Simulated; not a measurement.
# Ca4Cd2As4, a composed functional: a self-consistent calculation at fixed positions

Program: an electronic-structure code (development build), plane waves with its own PAW datasets. The cell is strained, with displaced atoms. It was generated, and needn't be a real material.

## Input

Lengths are in Å, energies in eV and positions fractional. Keys for the starting density, mixing and convergence are left out.

```yaml
crystal:
  lattice:
    - [4.406726, -0.013924, 0.123678]
    - [2.229986, -7.889074, 0.176755]
    - [-0.20464, 0.099442, -6.915123]
  atoms:
    - { symbol: Ca, position: [0.317752, 0.383342, 0.45513] }
    - { symbol: Ca, position: [0.65409, 0.593521, 0.918123] }
    - { symbol: Ca, position: [0.476206, 0.074007, 0.792451] }
    - { symbol: Ca, position: [0.534155, 0.932769, 0.281983] }
    - { symbol: Cd, position: [0.079825, 0.776505, 0.573871] }
    - { symbol: Cd, position: [0.912129, 0.203487, 0.113437] }
    - { symbol: As, position: [0.096533, 0.864484, 0.991618] }
    - { symbol: As, position: [0.844573, 0.153146, 0.470847] }
    - { symbol: As, position: [0.300885, 0.36451, 0.022218] }
    - { symbol: As, position: [0.650953, 0.626696, 0.450282] }
kpoints:
  mp_grid: { grid: [4, 3, 3], shift: [0.5, 0.0, 0.0] }
magnetization:
  spin_polarized: false
scf:
  occupations: { method: fermi_dirac }
  lower_state_search: "off"
hamiltonian:
  pseudopotentials: { kind: paw }
  xc: { exchange: r2scan, correlation: pbe }
basis:
  ecutwfc: 500
```

## Result

- Free energy: -43288.6339 eV per cell, -4328.8634 eV per atom (its zero depends on the PAW datasets)
- Energy extrapolated to zero smearing: -43288.6338 eV per cell
- Valence electrons: 140
- k-points at the start of the run: 18
- Spin: not polarised

Electrons near each atom are the smooth valence density's integral over a sphere (radii in Å: Ca 1.40, Cd 1.40, As 1.40). The spheres may overlap, only waves up to 11 Å⁻¹ are summed, and the values aren't ionic charges.

| Atom | Electrons |
|---|---|
| Ca 1 | 8.55 |
| Ca 2 | 8.37 |
| Ca 3 | 8.46 |
| Ca 4 | 8.55 |
| Cd 5 | 18.78 |
| Cd 6 | 18.90 |
| As 7 | 14.17 |
| As 8 | 14.30 |
| As 9 | 14.28 |
| As 10 | 14.24 |

Long-wave Fourier components of the smooth valence density, as its integral over the cell times exp(-iG·r), in electrons:

| h k l | d, Å | Re | Im |
|---|---|---|---|
| 0 1 0 | 7.880 | 8.74 | -2.33 |
| 0 0 1 | 6.904 | -2.00 | -10.1 |
| 0 1 -1 | 5.268 | 19.4 | -18.0 |
| 0 1 1 | 5.121 | -13.3 | -19.3 |
| 1 1 0 | 4.245 | 22.1 | 4.06 |
| 1 0 0 | 4.233 | 12.9 | 1.99 |
| 0 2 0 | 3.940 | -23.4 | -2.80 |
| 1 1 -1 | 3.722 | 10.2 | -3.46 |
| 1 0 -1 | 3.688 | -7.12 | -11.8 |
| 1 0 1 | 3.535 | 12.3 | -14.6 |
| 1 1 1 | 3.518 | -14.3 | -8.03 |
| 0 2 -1 | 3.465 | 3.69 | 15.8 |
| 0 0 2 | 3.452 | 49.3 | -3.32 |
| 1 2 0 | 3.382 | 14.7 | 5.32 |

This state isn't known to be the ground state.
